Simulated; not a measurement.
# Pb2Pt4Br8, PBE: a self-consistent calculation at fixed positions

Program: an electronic-structure code (development build), plane waves with its own PAW datasets. The cell is a known structure type with other elements put in, at an estimated volume. It was generated, and needn't be a real material.

## Input

Lengths are in Å, energies in eV and positions fractional. Keys for the starting density, mixing and convergence are left out.

```yaml
crystal:
  lattice:
    - [7.740569, 0.0, 0.0]
    - [-3.589143, 7.613161, 0.0]
    - [-2.264054, -2.037726, 6.329571]
  atoms:
    - { symbol: Pb, position: [0.75, 0.8609, 0.143] }
    - { symbol: Pb, position: [0.25, 0.1391, 0.857] }
    - { symbol: Pt, position: [0.0, 0.5, 0.5] }
    - { symbol: Pt, position: [0.5, 0.0, 0.5] }
    - { symbol: Pt, position: [0.0, 0.5, 0.0] }
    - { symbol: Pt, position: [0.5, 0.5, 0.5] }
    - { symbol: Br, position: [0.598, 0.282, 0.35] }
    - { symbol: Br, position: [0.402, 0.718, 0.65] }
    - { symbol: Br, position: [0.336, 0.5, 0.12] }
    - { symbol: Br, position: [0.664, 0.5, 0.88] }
    - { symbol: Br, position: [0.163, 0.85, 0.176] }
    - { symbol: Br, position: [0.837, 0.15, 0.824] }
    - { symbol: Br, position: [0.127, 0.274, 0.481] }
    - { symbol: Br, position: [0.873, 0.726, 0.519] }
kpoints:
  mp_grid: { grid: [3, 3, 3], shift: [0.5, 0.5, 0.0] }
magnetization:
  spin_polarized: false
scf:
  occupations: { method: methfessel_paxton, width: 0.2144 }
  lower_state_search: "off"
hamiltonian:
  pseudopotentials: { kind: paw }
  xc: pbe
basis:
  ecutwfc: 420
```

## Result

- Free energy: -96170.5868 eV per cell, -6869.3276 eV per atom (its zero depends on the PAW datasets)
- Energy extrapolated to zero smearing: -96170.5851 eV per cell
- Valence electrons: 156
- k-points at the start of the run: 14
- Spin: not polarised

Electrons near each atom are the smooth valence density's integral over a sphere (radii in Å: Pb 1.40, Pt 1.40, Br 1.40). The spheres may overlap, only waves up to 11 Å⁻¹ are summed, and the values aren't ionic charges.

| Atom | Electrons |
|---|---|
| Pb 1 | 11.78 |
| Pb 2 | 11.78 |
| Pt 3 | 16.90 |
| Pt 4 | 16.89 |
| Pt 5 | 16.92 |
| Pt 6 | 17.05 |
| Br 7 | 6.16 |
| Br 8 | 6.16 |
| Br 9 | 6.19 |
| Br 10 | 6.19 |
| Br 11 | 6.12 |
| Br 12 | 6.12 |
| Br 13 | 6.15 |
| Br 14 | 6.15 |

Long-wave Fourier components of the smooth valence density, as its integral over the cell times exp(-iG·r), in electrons:

| h k l | d, Å | Re | Im |
|---|---|---|---|
| 0 1 0 | 7.247 | -26.3 | 0.00 |
| 1 -1 0 | 6.711 | -10.3 | 0.00 |
| 1 0 0 | 6.359 | -1.13 | 0.00 |
| 0 0 1 | 6.330 | -21.9 | 0.00 |
| 1 0 -1 | 5.883 | 20.1 | 0.00 |
| 0 1 -1 | 5.713 | -4.76 | 0.00 |
| 1 -1 -1 | 5.017 | 6.74 | 0.00 |
| 1 -1 1 | 4.279 | 9.92 | 0.00 |
| 1 1 -1 | 4.221 | -17.1 | 0.00 |
| 0 1 1 | 4.175 | 15.9 | 0.00 |
| 1 -2 0 | 4.161 | 6.88 | 0.00 |
| 1 1 0 | 3.912 | -29.0 | 0.00 |
| 1 0 1 | 3.767 | 29.5 | 0.00 |
| 2 -1 -1 | 3.738 | -27.8 | 0.00 |

This state isn't known to be the ground state.
